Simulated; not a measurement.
# ReLaNF6, PBE: a self-consistent calculation at fixed positions

Program: an electronic-structure code (development build), plane waves with its own PAW datasets. The cell is a crystal's, with a point defect. It was generated, and needn't be a real material.

## Input

Lengths are in Å, energies in eV and positions fractional. Keys for the starting density, mixing and convergence are left out.

```yaml
crystal:
  lattice:
    - [3.148504, 5.668711, -0.039528]
    - [-3.288556, 5.74957, -0.04246]
    - [0.002281, -0.03683, 5.035444]
  atoms:
    - { symbol: Re, position: [0.993248, 0.007338, 0.995782] }
    - { symbol: La, position: [0.669974, 0.672459, 0.714016] }
    - { symbol: "N", position: [0.345474, 0.324245, 0.287198] }
    - { symbol: F, position: [0.318421, 0.841779, 0.230834] }
    - { symbol: F, position: [0.845631, 0.302698, 0.226242] }
    - { symbol: F, position: [0.846918, 0.844191, 0.22623] }
    - { symbol: F, position: [0.15907, 0.160545, 0.758539] }
    - { symbol: F, position: [0.156456, 0.676665, 0.762091] }
    - { symbol: F, position: [0.697859, 0.147944, 0.768492] }
kpoints:
  mp_grid: { grid: [3, 3, 4], shift: [0.5, 0.5, 0.5] }
magnetization:
  spin_polarized: false
scf:
  occupations: { method: fermi_dirac }
  lower_state_search: "off"
hamiltonian:
  pseudopotentials: { kind: paw }
  xc: pbe
basis:
  ecutwfc: 420
```

## Result

- Free energy: -22345.3536 eV per cell, -2482.8171 eV per atom (its zero depends on the PAW datasets)
- Energy extrapolated to zero smearing: -22344.9397 eV per cell
- Valence electrons: 73
- k-points at the start of the run: 18
- Spin: not polarised

Electrons near each atom are the smooth valence density's integral over a sphere (radii in Å: Re 1.40, La 1.40, N 1.02, F 0.96). The spheres may overlap, only waves up to 11 Å⁻¹ are summed, and the values aren't ionic charges.

| Atom | Electrons |
|---|---|
| Re 1 | 13.32 |
| La 2 | 7.87 |
| N 3 | 4.08 |
| F 4 | 6.63 |
| F 5 | 6.65 |
| F 6 | 6.63 |
| F 7 | 6.60 |
| F 8 | 6.60 |
| F 9 | 6.65 |

Long-wave Fourier components of the smooth valence density, as its integral over the cell times exp(-iG·r), in electrons:

| h k l | d, Å | Re | Im |
|---|---|---|---|
| 1 1 0 | 5.707 | 15.2 | -1.77 |
| 0 1 0 | 5.667 | 16.3 | 1.75 |
| 1 0 0 | 5.547 | 15.8 | 3.10 |
| 0 0 1 | 5.035 | 13.2 | 2.85 |
| 1 1 -1 | 3.803 | 13.2 | 1.97 |
| 0 1 -1 | 3.778 | 10.7 | 0.41 |
| 0 1 1 | 3.749 | 12.5 | -1.67 |
| 1 1 1 | 3.749 | 10.4 | -1.17 |
| 1 0 -1 | 3.740 | 10.4 | 0.63 |
| 1 0 1 | 3.716 | 12.8 | 1.22 |
| 1 2 0 | 3.312 | 5.81 | -1.44 |
| 2 1 0 | 3.240 | 5.57 | 1.62 |
| 1 -1 0 | 3.218 | 5.62 | 2.07 |
| 2 2 0 | 2.854 | -11.2 | 0.98 |

This state isn't known to be the ground state.
